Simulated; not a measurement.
# FeC2N2S, a composed functional: a self-consistent calculation at fixed positions

Program: an electronic-structure code (development build), plane waves with its own PAW datasets. The cell is a crystal's, with a point defect. It was generated, and needn't be a real material.

## Input

Lengths are in Å, energies in eV and positions fractional. Keys for the starting density, mixing and convergence are left out.

```yaml
crystal:
  lattice:
    - [0.036314, 3.824129, -0.008901]
    - [5.442533, -1.860486, 0.005615]
    - [1.642912, 0.029699, -6.223467]
  atoms:
    - { symbol: Fe, position: [0.008514, 0.001796, 0.998708], spin: 4.0 }
    - { symbol: C, position: [0.756021, 0.516637, 0.781522], spin: 0.0 }
    - { symbol: C, position: [0.23678, 0.477924, 0.225807], spin: 0.0 }
    - { symbol: "N", position: [0.85132, 0.718144, 0.816716], spin: 0.0 }
    - { symbol: "N", position: [0.144433, 0.284996, 0.178718], spin: 0.0 }
    - { symbol: S, position: [0.621915, 0.219969, 0.736001], spin: 0.0 }
kpoints:
  mp_grid: { grid: [3, 2, 2], shift: [0, 0, 0] }
magnetization:
  spin_polarized: true
scf:
  occupations: { method: fermi_dirac, width: 0.0319 }
hamiltonian:
  pseudopotentials: { kind: paw }
  xc:
    exchange: pbe
    correlation: pbe
    exx: { coeff: 0.13, omega: 0.306 }
total_charge: 1
basis:
  ecutwfc: 420
```

## Result

The hybrid ran on the mesh above. Its free energy and density were then corrected to a 5×4×3 mesh, by adding the change that a PBE run showed between the two meshes.

- Free energy: -6648.7573 eV per cell, -1108.1262 eV per atom (its zero depends on the PAW datasets)
- Valence electrons: 39
- k-points at the start of the run: 8
- Spin: collinear
- Total spin moment of the cell: about 5.0 μB

Electrons near each atom are the smooth valence density's integral over a sphere (radii in Å: Fe 1.40, C 1.06, N 1.02, S 1.32). The spheres may overlap, only waves up to 11 Å⁻¹ are summed, and the values aren't ionic charges. The spin moments are the program's own, from other spheres that don't overlap.

| Atom | Electrons | Spin moment, μB |
|---|---|---|
| Fe 1 | 14.57 | 3.85 |
| C 2 | 4.63 | 0.00 |
| C 3 | 4.35 | 0.06 |
| N 4 | 5.23 | 0.06 |
| N 5 | 5.28 | 0.03 |
| S 6 | 5.35 | 0.15 |

Long-wave Fourier components of the smooth valence density, as its integral over the cell times exp(-iG·r), in electrons:

| h k l | d, Å | Re | Im |
|---|---|---|---|
| 0 0 1 | 6.224 | 18.7 | 4.78 |
| 0 1 0 | 5.279 | 6.23 | -4.70 |
| 0 1 1 | 4.654 | 7.03 | 1.14 |
| 1 0 0 | 3.615 | 14.6 | 1.50 |
| 0 1 -1 | 3.599 | 14.6 | -1.08 |
| 1 -1 0 | 3.576 | 14.6 | -2.08 |
| 1 0 1 | 3.258 | 1.78 | -2.72 |
| 1 -1 -1 | 3.216 | 2.56 | 1.58 |
| 0 0 2 | 3.112 | 0.07 | 0.04 |
| 0 1 2 | 3.041 | 10.1 | 2.36 |
| 1 0 -1 | 3.009 | 23.9 | 1.05 |
| 1 -1 1 | 2.996 | 23.5 | -1.99 |
| 0 2 1 | 2.689 | 12.8 | -2.13 |
| 0 2 0 | 2.640 | 6.52 | -1.10 |

This state isn't known to be the ground state.
